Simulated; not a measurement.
# F5Al2Bi, PBE: a self-consistent calculation at fixed positions

Program: an electronic-structure code (development build), plane waves with its own PAW datasets. The cell is a known structure type with other elements put in, then strained and with its atoms displaced. It was generated, and needn't be a real material.

## Input

Lengths are in Å, energies in eV and positions fractional. Keys for the starting density, mixing and convergence are left out.

```yaml
crystal:
  lattice:
    - [3.812329, 2.29055, 0.050926]
    - [3.914425, -2.403577, 0.012086]
    - [0.055591, -0.087005, -6.159616]
  atoms:
    - { symbol: F, position: [0.283479, 0.350955, 0.221082] }
    - { symbol: F, position: [0.595487, 0.94025, 0.482796] }
    - { symbol: Al, position: [0.719703, 0.585879, 0.57524] }
    - { symbol: F, position: [0.69058, 0.640329, 0.811372] }
    - { symbol: F, position: [0.050985, 0.366323, 0.565141] }
    - { symbol: Al, position: [0.375833, 0.256326, 0.446088] }
    - { symbol: F, position: [0.494808, 0.471197, 0.544816] }
    - { symbol: Bi, position: [0.984892, 0.99263, 0.969739] }
kpoints:
  mp_grid: { grid: [5, 5, 3], shift: [0.5, 0.5, 0.5] }
magnetization:
  spin_polarized: false
scf:
  occupations: { method: fermi_dirac }
  lower_state_search: "off"
hamiltonian:
  pseudopotentials: { kind: paw }
  xc: pbe
basis:
  ecutwfc: 420
```

## Result

- Free energy: -17500.2434 eV per cell, -2187.5304 eV per atom (its zero depends on the PAW datasets)
- Energy extrapolated to zero smearing: -17500.2233 eV per cell
- Valence electrons: 56
- k-points at the start of the run: 38
- Spin: not polarised

Electrons near each atom are the smooth valence density's integral over a sphere (radii in Å: F 0.96, Al 1.40, Bi 1.40). The spheres may overlap, only waves up to 11 Å⁻¹ are summed, and the values aren't ionic charges.

| Atom | Electrons |
|---|---|
| F 1 | 6.89 |
| F 2 | 7.09 |
| Al 3 | 12.14 |
| F 4 | 6.91 |
| F 5 | 7.12 |
| Al 6 | 11.95 |
| F 7 | 7.14 |
| Bi 8 | 12.77 |

Long-wave Fourier components of the smooth valence density, as its integral over the cell times exp(-iG·r), in electrons:

| h k l | d, Å | Re | Im |
|---|---|---|---|
| 0 0 1 | 6.159 | -5.98 | 5.95 |
| 0 1 0 | 4.075 | -2.49 | -3.68 |
| 1 0 0 | 3.946 | 0.38 | 2.24 |
| 1 1 0 | 3.861 | -3.17 | 0.12 |
| 0 1 1 | 3.430 | 3.94 | 2.16 |
| 0 1 -1 | 3.368 | 17.9 | 6.70 |
| 1 0 -1 | 3.352 | 23.4 | -1.75 |
| 1 0 1 | 3.295 | 3.04 | 2.34 |
| 1 1 1 | 3.272 | 21.9 | 3.34 |
| 1 1 -1 | 3.271 | 1.88 | -2.67 |
| 0 0 2 | 3.079 | 12.4 | -1.09 |
| 0 1 2 | 2.481 | 1.32 | 6.82 |
| 1 0 -2 | 2.450 | 9.08 | 3.52 |
| 0 1 -2 | 2.434 | 15.7 | -7.49 |

This state isn't known to be the ground state.
